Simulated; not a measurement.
# Cs3Cl5Sc, a composed functional: a self-consistent calculation at fixed positions

Program: an electronic-structure code (development build), plane waves with its own PAW datasets. The cell is a crystal's, with a point defect. It was generated, and needn't be a real material.

## Input

Lengths are in Å, energies in eV and positions fractional. Keys for the starting density, mixing and convergence are left out.

```yaml
crystal:
  lattice:
    - [0.042366, 5.598979, 5.610217]
    - [5.227262, 0.2894, 5.363183]
    - [5.618092, 5.742776, -0.101431]
  atoms:
    - { symbol: Cs, position: [0.243526, 0.258559, 0.262706] }
    - { symbol: Cs, position: [0.755711, 0.749104, 0.74457] }
    - { symbol: Cs, position: [0.514644, 0.500303, 0.508012] }
    - { symbol: Cl, position: [0.221241, 0.763642, 0.756379] }
    - { symbol: Cl, position: [0.767457, 0.248225, 0.770633] }
    - { symbol: Cl, position: [0.746871, 0.247761, 0.240673] }
    - { symbol: Cl, position: [0.258465, 0.771454, 0.231739] }
    - { symbol: Cl, position: [0.228374, 0.262529, 0.751679] }
    - { symbol: Sc, position: [0.986501, 0.011361, 0.002106] }
kpoints:
  mp_grid: { grid: [3, 3, 3], shift: [0.5, 0.0, 0.0] }
magnetization:
  spin_polarized: false
scf:
  occupations: { method: fermi_dirac }
  lower_state_search: "off"
hamiltonian:
  pseudopotentials: { kind: paw }
  xc: { exchange: slater, correlation: lyp }
basis:
  ecutwfc: 420
```

## Result

- Free energy: -23529.8987 eV per cell, -2614.4332 eV per atom (its zero depends on the PAW datasets)
- Energy extrapolated to zero smearing: -23529.8011 eV per cell
- Valence electrons: 73
- k-points at the start of the run: 14
- Spin: not polarised

Electrons near each atom are the smooth valence density's integral over a sphere (radii in Å: Cs 1.40, Cl 1.28, Sc 1.40). The spheres may overlap, only waves up to 11 Å⁻¹ are summed, and the values aren't ionic charges.

| Atom | Electrons |
|---|---|
| Cs 1 | 6.62 |
| Cs 2 | 6.63 |
| Cs 3 | 6.80 |
| Cl 4 | 6.17 |
| Cl 5 | 6.19 |
| Cl 6 | 6.17 |
| Cl 7 | 6.14 |
| Cl 8 | 6.15 |
| Sc 9 | 9.38 |

Long-wave Fourier components of the smooth valence density, as its integral over the cell times exp(-iG·r), in electrons:

| h k l | d, Å | Re | Im |
|---|---|---|---|
| 0 0 1 | 6.581 | 3.84 | 6.42 |
| 1 1 1 | 6.415 | 4.61 | -5.35 |
| 1 0 0 | 6.348 | 5.12 | -4.66 |
| 0 1 0 | 5.976 | 3.06 | -6.64 |
| 1 1 0 | 5.527 | 20.0 | -1.45 |
| 1 0 1 | 5.511 | 8.52 | 3.03 |
| 0 1 1 | 5.380 | 8.53 | -1.49 |
| 1 1 2 | 4.015 | 7.36 | -0.75 |
| 1 0 -1 | 3.988 | 16.7 | -1.51 |
| 2 1 1 | 3.963 | 16.6 | 2.13 |
| 0 1 -1 | 3.845 | 16.2 | 0.14 |
| 1 2 1 | 3.735 | 15.3 | -3.89 |
| 1 -1 0 | 3.704 | 6.46 | 0.90 |
| 2 1 2 | 3.401 | 1.51 | -1.94 |

This state isn't known to be the ground state.
